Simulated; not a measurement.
# Ni2Se2, PBE +U: a self-consistent calculation at fixed positions

Program: an electronic-structure code (development build), plane waves with its own PAW datasets. The cell is a known structure type with other elements put in, at an estimated volume. It was generated, and needn't be a real material.

## Input

Lengths are in Å, energies in eV and positions fractional. Keys for the starting density, mixing and convergence are left out.

```yaml
crystal:
  lattice:
    - [2.561433, 2.561433, 5.122866]
    - [5.122866, 2.561433, 2.561433]
    - [2.561433, 5.122866, 2.561433]
  atoms:
    - { symbol: Ni, position: [0.0, 0.0, 0.0], spin: 2.0 }
    - { symbol: Ni, position: [0.5, 0.5, 0.5], spin: 2.0 }
    - { symbol: Se, position: [0.25, 0.25, 0.25], spin: 0.0 }
    - { symbol: Se, position: [0.75, 0.75, 0.75], spin: 0.0 }
kpoints:
  mp_grid: { grid: [6, 6, 6], shift: [0.0, 0.0, 0.0] }
magnetization:
  spin_polarized: true
scf:
  occupations: { method: fermi_dirac }
hamiltonian:
  pseudopotentials: { kind: paw }
  xc: pbe
  hubbard:
    projectors: all-electron-ortho-atomic
    sites:
      - { species: Ni, l: d, u_eff: 5.18 }
      - { species: Se, l: p, u_eff: 0.0 }
    v: [{ species: [Ni, Se], l: [d, p], v: 1.01, r_cut: 3.074 }]
basis:
  ecutwfc: 420
```

## Result

- Free energy: -22615.4078 eV per cell, -5653.8519 eV per atom (its zero depends on the PAW datasets)
- Energy extrapolated to zero smearing: -22615.4025 eV per cell
- Valence electrons: 68
- k-points at the start of the run: 112 (the crystal's symmetry wasn't imposed)
- Spin: collinear
- Total spin moment of the cell: about 0.0 μB

Electrons near each atom are the smooth valence density's integral over a sphere (radii in Å: Ni 1.38, Se 1.40). The spheres may overlap, only waves up to 11 Å⁻¹ are summed, and the values aren't ionic charges. The spin moments are the program's own, from other spheres that don't overlap.

| Atom | Electrons | Spin moment, μB |
|---|---|---|
| Ni 1 | 17.39 | -1.26 |
| Ni 2 | 17.39 | 1.26 |
| Se 3 | 15.18 | 0.00 |
| Se 4 | 15.18 | 0.00 |

Long-wave Fourier components of the smooth valence density, as the integral over the cell of the density times exp(-iG·r), in electrons:

| h k l | d, Å | Re | Im |
|---|---|---|---|
| 1 0 1 | 2.958 | 5.32 | 0.00 |
| 0 1 1 | 2.958 | 5.32 | 0.00 |
| 1 1 0 | 2.958 | 5.32 | 0.00 |
| 2 2 2 | 2.958 | 5.32 | 0.00 |
| 1 1 2 | 2.561 | 44.3 | 0.00 |
| 2 1 1 | 2.561 | 44.3 | 0.00 |
| 1 2 1 | 2.561 | 44.3 | 0.00 |
| 0 1 -1 | 1.811 | 33.3 | 0.00 |
| 1 -1 0 | 1.811 | 33.3 | 0.00 |
| 1 0 -1 | 1.811 | 33.3 | 0.00 |
| 2 3 3 | 1.811 | 33.3 | 0.00 |
| 3 2 3 | 1.811 | 33.3 | 0.00 |
| 3 3 2 | 1.811 | 33.3 | 0.00 |
| 0 0 2 | 1.545 | 4.67 | 0.00 |

This state isn't known to be the ground state.
